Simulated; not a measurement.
# V4O10, r2SCAN: a self-consistent calculation at fixed positions

Program: an electronic-structure code (development build), plane waves with its own PAW datasets. The cell matches entry 9012221 of the Crystallography Open Database, at 1.000 times its volume per atom.

## Input

Lengths are in Å, energies in eV and positions fractional. Keys for the starting density, mixing and convergence are left out.

```yaml
crystal:
  lattice:
    - [11.544, 0.0, 0.0]
    - [0.0, 3.571, 0.0]
    - [0.0, 0.0, 4.383]
  atoms:
    - { symbol: V, position: [0.60123, 0.25, 0.1086] }
    - { symbol: V, position: [0.89877, 0.25, 0.1086] }
    - { symbol: V, position: [0.10123, 0.75, 0.8914] }
    - { symbol: V, position: [0.39877, 0.75, 0.8914] }
    - { symbol: O, position: [0.4309, 0.25, 0.9972] }
    - { symbol: O, position: [0.0691, 0.25, 0.9972] }
    - { symbol: O, position: [0.9309, 0.75, 0.0028] }
    - { symbol: O, position: [0.5691, 0.75, 0.0028] }
    - { symbol: O, position: [0.6045, 0.25, 0.4697] }
    - { symbol: O, position: [0.8955, 0.25, 0.4697] }
    - { symbol: O, position: [0.1045, 0.75, 0.5303] }
    - { symbol: O, position: [0.3955, 0.75, 0.5303] }
    - { symbol: O, position: [0.75, 0.25, 0.0008] }
    - { symbol: O, position: [0.25, 0.75, 0.9992] }
kpoints:
  mp_grid: { grid: [2, 5, 4], shift: [0.5, 0.5, 0.5] }
magnetization:
  spin_polarized: false
scf:
  occupations: { method: fermi_dirac }
  lower_state_search: "off"
hamiltonian:
  pseudopotentials: { kind: paw }
  xc: r2scan
basis:
  ecutwfc: 500
```

## Result

- Free energy: -17362.5819 eV per cell, -1240.1844 eV per atom (its zero depends on the PAW datasets)
- Energy extrapolated to zero smearing: -17362.5819 eV per cell
- Valence electrons: 112
- k-points at the start of the run: 6
- Spin: not polarised

Electrons near each atom are the smooth valence density's integral over a sphere (radii in Å: V 1.40, O 0.95). The spheres may overlap, only waves up to 11 Å⁻¹ are summed, and the values aren't ionic charges.

| Atom | Electrons |
|---|---|
| V 1 | 14.30 |
| V 2 | 14.30 |
| V 3 | 14.30 |
| V 4 | 14.30 |
| O 5 | 5.79 |
| O 6 | 5.79 |
| O 7 | 5.79 |
| O 8 | 5.79 |
| O 9 | 5.71 |
| O 10 | 5.71 |
| O 11 | 5.71 |
| O 12 | 5.71 |
| O 13 | 5.76 |
| O 14 | 5.76 |

Long-wave Fourier components of the smooth valence density, as its integral over the cell times exp(-iG·r), in electrons:

| h k l | d, Å | Re | Im |
|---|---|---|---|
| 2 0 0 | 5.772 | 21.8 | 0.00 |
| 0 0 1 | 4.383 | 41.8 | 0.00 |
| 1 0 1 | 4.098 | 17.1 | 0.00 |
| 1 0 -1 | 4.098 | -17.1 | 0.00 |
| 2 0 1 | 3.491 | 6.15 | 0.00 |
| 2 0 -1 | 3.491 | 6.15 | 0.00 |
| 1 1 0 | 3.412 | 34.0 | 0.00 |
| 1 -1 0 | 3.412 | -34.0 | 0.00 |
| 3 0 1 | 2.892 | 22.4 | 0.00 |
| 3 0 -1 | 2.892 | -22.4 | 0.00 |
| 4 0 0 | 2.886 | -35.2 | 0.00 |
| 0 1 1 | 2.768 | -22.6 | 0.00 |
| 0 1 -1 | 2.768 | 22.6 | 0.00 |
| 1 1 1 | 2.692 | 5.24 | 0.00 |

This state isn't known to be the ground state.
